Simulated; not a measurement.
# Ta2I3O2, a composed functional: a self-consistent calculation at fixed positions

Program: an electronic-structure code (development build), plane waves with its own PAW datasets. The cell is a crystal's, with a point defect. It was generated, and needn't be a real material.

## Input

Lengths are in Å, energies in eV and positions fractional. Keys for the starting density, mixing and convergence are left out.

```yaml
crystal:
  lattice:
    - [-0.004423, 3.793081, -0.004275]
    - [7.549056, -1.905303, -0.059815]
    - [2.006394, 0.005708, -7.091625]
  atoms:
    - { symbol: Ta, position: [0.992502, 0.999089, 0.71572] }
    - { symbol: Ta, position: [0.017658, 0.009163, 0.284929] }
    - { symbol: I, position: [0.140627, 0.266888, 0.928081] }
    - { symbol: I, position: [0.14831, 0.292561, 0.420097] }
    - { symbol: I, position: [0.826108, 0.69884, 0.578649] }
    - { symbol: O, position: [0.50487, 0.989763, 0.712874] }
    - { symbol: O, position: [0.49661, 0.001308, 0.2964] }
kpoints:
  mp_grid: { grid: [5, 3, 3], shift: [0.5, 0.0, 0.5] }
magnetization:
  spin_polarized: false
scf:
  occupations: { method: fermi_dirac, width: 0.024 }
  lower_state_search: "off"
hamiltonian:
  pseudopotentials: { kind: paw }
  xc: { exchange: { pbe: 0.25, rpw86: 0.75 }, correlation: pbe }
total_charge: 2
basis:
  ecutwfc: 420
```

## Result

- Free energy: -43790.5489 eV per cell, -6255.7927 eV per atom (its zero depends on the PAW datasets)
- Energy extrapolated to zero smearing: -43790.5379 eV per cell
- Valence electrons: 87
- k-points at the start of the run: 23
- Spin: not polarised

Electrons near each atom are the smooth valence density's integral over a sphere (radii in Å: Ta 1.40, I 1.40, O 0.95). The spheres may overlap, only waves up to 11 Å⁻¹ are summed, and the values aren't ionic charges.

| Atom | Electrons |
|---|---|
| Ta 1 | 11.44 |
| Ta 2 | 11.49 |
| I 3 | 14.99 |
| I 4 | 15.09 |
| I 5 | 15.05 |
| O 6 | 5.80 |
| O 7 | 5.80 |

Long-wave Fourier components of the smooth valence density, as its integral over the cell times exp(-iG·r), in electrons:

| h k l | d, Å | Re | Im |
|---|---|---|---|
| 0 1 0 | 7.245 | 23.2 | -15.7 |
| 0 0 1 | 7.075 | -20.8 | 6.65 |
| 0 1 1 | 5.965 | -9.57 | -13.9 |
| 0 1 -1 | 4.474 | 5.73 | -10.9 |
| 1 -1 0 | 3.672 | 29.1 | 9.41 |
| 0 2 1 | 3.668 | 4.26 | -1.54 |
| 1 0 0 | 3.667 | 25.3 | -8.51 |
| 0 2 0 | 3.623 | -5.53 | 0.70 |
| 0 1 2 | 3.601 | 1.29 | -6.84 |
| 0 0 2 | 3.538 | -2.51 | 9.56 |
| 1 0 1 | 3.357 | -11.3 | -6.16 |
| 1 -1 -1 | 3.355 | -9.77 | 2.69 |
| 1 -1 1 | 3.171 | -3.26 | 9.68 |
| 1 0 -1 | 3.163 | 1.70 | -10.2 |

This state isn't known to be the ground state.
